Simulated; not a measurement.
# RhSm, a composed functional +U: a self-consistent calculation at fixed positions

Program: an electronic-structure code (development build), plane waves with its own PAW datasets. The cell matches entry 2310183 of the Crystallography Open Database, at 0.987 times its volume per atom.

## Input

Lengths are in Å, energies in eV and positions fractional. Keys for the starting density, mixing and convergence are left out.

```yaml
crystal:
  lattice:
    - [3.44886391, 0.0, 0.0]
    - [0.0, 3.44886391, 0.0]
    - [0.0, 0.0, 3.44886391]
  atoms:
    - { symbol: Rh, position: [0.0, 0.0, 0.0] }
    - { symbol: Sm, position: [0.5, 0.5, 0.5] }
kpoints:
  mp_grid: { grid: [5, 5, 5], shift: [0.0, 0.0, 0.0] }
magnetization:
  spin_polarized: false
scf:
  occupations: { method: methfessel_paxton, width: 0.0443 }
hamiltonian:
  pseudopotentials: { kind: paw }
  xc: { exchange: { slater: 0.3, rpbe: 0.7 }, correlation: pbe }
  hubbard: { projectors: atomic, sites: [{ species: Sm, l: f, u_eff: 2.03 }] }
basis:
  ecutwfc: 420
```

## Result

- Free energy: -14522.7113 eV per cell, -7261.3557 eV per atom (its zero depends on the PAW datasets)
- Energy extrapolated to zero smearing: -14522.7110 eV per cell
- Valence electrons: 33
- k-points at the start of the run: 63 (the crystal's symmetry wasn't imposed)
- Spin: not polarised

Electrons near each atom are the smooth valence density's integral over a sphere (radii in Å: Rh 1.40, Sm 1.40). The spheres may overlap, only waves up to 11 Å⁻¹ are summed, and the values aren't ionic charges.

| Atom | Electrons |
|---|---|
| Rh 1 | 16.20 |
| Sm 2 | 13.85 |

Eigenvalues of the Hubbard occupation matrices (for one spin):

- Sm 2 4f: 0.02 0.02 0.02 0.02 0.79 0.94 0.94

Long-wave Fourier components of the smooth valence density, as its integral over the cell times exp(-iG·r), in electrons:

| h k l | d, Å | Re | Im |
|---|---|---|---|
| 0 0 1 | 3.449 | 2.12 | 0.00 |
| 0 1 0 | 3.449 | 2.12 | 0.00 |
| 1 0 0 | 3.449 | 2.12 | 0.00 |
| 0 1 1 | 2.439 | 15.5 | 0.00 |
| 0 1 -1 | 2.439 | 15.6 | 0.00 |
| 1 0 1 | 2.439 | 15.6 | 0.00 |
| 1 0 -1 | 2.439 | 15.5 | 0.00 |
| 1 1 0 | 2.439 | 15.6 | 0.00 |
| 1 -1 0 | 2.439 | 15.5 | 0.00 |
| 1 1 1 | 1.991 | 1.52 | 0.00 |
| 1 1 -1 | 1.991 | 1.52 | 0.00 |
| 1 -1 1 | 1.991 | 1.52 | 0.00 |
| 1 -1 -1 | 1.991 | 1.50 | 0.00 |
| 0 0 2 | 1.724 | 8.86 | 0.00 |

This state isn't known to be the ground state.
